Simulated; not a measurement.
# S4Ba4SiCaO4Li2, BLYP: a self-consistent calculation at fixed positions

Program: an electronic-structure code (development build), plane waves with its own PAW datasets. The cell is a stack of two films. It was generated, and needn't be a real material.

## Input

Lengths are in Å, energies in eV and positions fractional. Keys for the starting density, mixing and convergence are left out.

```yaml
crystal:
  lattice:
    - [4.603342, -0.014577, 0.013354]
    - [-0.21251, -4.590583, -0.002575]
    - [0.047472, 0.006829, 16.313279]
  atoms:
    - { symbol: S, position: [0.144419, 0.367129, 0.092121] }
    - { symbol: S, position: [0.61638, 0.813533, 0.268229] }
    - { symbol: S, position: [0.114322, 0.348843, 0.450271] }
    - { symbol: S, position: [0.612431, 0.859718, 0.628828] }
    - { symbol: Ba, position: [0.593532, 0.866992, 0.09365] }
    - { symbol: Ba, position: [0.141203, 0.345197, 0.272513] }
    - { symbol: Ba, position: [0.634902, 0.865267, 0.449802] }
    - { symbol: Ba, position: [0.116465, 0.385325, 0.632898] }
    - { symbol: Si, position: [0.668616, 0.706311, 0.921541] }
    - { symbol: Ca, position: [0.149615, 0.233403, 0.9269] }
    - { symbol: O, position: [0.332674, 0.362607, 0.784115] }
    - { symbol: O, position: [0.683473, 0.40091, 0.94085] }
    - { symbol: O, position: [0.79631, 0.865434, 0.838847] }
    - { symbol: O, position: [0.316491, 0.788479, 0.920085] }
    - { symbol: Li, position: [0.17173, 0.736721, 0.813136] }
    - { symbol: Li, position: [0.675859, 0.22118, 0.809049] }
kpoints:
  mp_grid: { grid: [4, 4, 2], shift: [0.0, 0.5, 0.5] }
magnetization:
  spin_polarized: false
scf:
  occupations: { method: fermi_dirac }
  lower_state_search: "off"
hamiltonian:
  pseudopotentials: { kind: paw }
  xc: blyp
basis:
  ecutwfc: 420
```

## Result

- Free energy: -32671.8010 eV per cell, -2041.9876 eV per atom (its zero depends on the PAW datasets)
- Energy extrapolated to zero smearing: -32671.7417 eV per cell
- Valence electrons: 108
- k-points at the start of the run: 16
- Spin: not polarised

Electrons near each atom are the smooth valence density's integral over a sphere (radii in Å: S 1.32, Ba 1.40, Si 1.40, Ca 1.40, O 0.95, Li 1.40). The spheres may overlap, only waves up to 11 Å⁻¹ are summed, and the values aren't ionic charges.

| Atom | Electrons |
|---|---|
| S 1 | 5.41 |
| S 2 | 5.40 |
| S 3 | 5.40 |
| S 4 | 5.30 |
| Ba 5 | 7.42 |
| Ba 6 | 7.42 |
| Ba 7 | 7.41 |
| Ba 8 | 7.38 |
| Si 9 | 7.00 |
| Ca 10 | 8.61 |
| O 11 | 5.59 |
| O 12 | 5.96 |
| O 13 | 5.80 |
| O 14 | 5.81 |
| Li 15 | 3.63 |
| Li 16 | 3.76 |

Long-wave Fourier components of the smooth valence density, as its integral over the cell times exp(-iG·r), in electrons:

| h k l | d, Å | Re | Im |
|---|---|---|---|
| 0 0 1 | 16.313 | 15.1 | 10.3 |
| 0 0 2 | 8.156 | 4.96 | 15.3 |
| 0 0 3 | 5.438 | -4.26 | 12.1 |
| 1 0 0 | 4.599 | -3.61 | -5.29 |
| 0 1 0 | 4.591 | -3.66 | -2.75 |
| 1 0 1 | 4.433 | -0.43 | -2.55 |
| 0 1 -1 | 4.420 | -2.79 | 0.53 |
| 1 0 -1 | 4.420 | -4.98 | -2.45 |
| 0 1 1 | 4.418 | 1.34 | -2.97 |
| 0 0 4 | 4.078 | -8.69 | 4.77 |
| 1 0 2 | 4.016 | -0.28 | 3.28 |
| 0 1 -2 | 4.002 | 1.61 | -0.16 |
| 0 1 2 | 3.999 | 2.28 | 1.89 |
| 1 0 -2 | 3.996 | -0.58 | 2.27 |

This state isn't known to be the ground state.
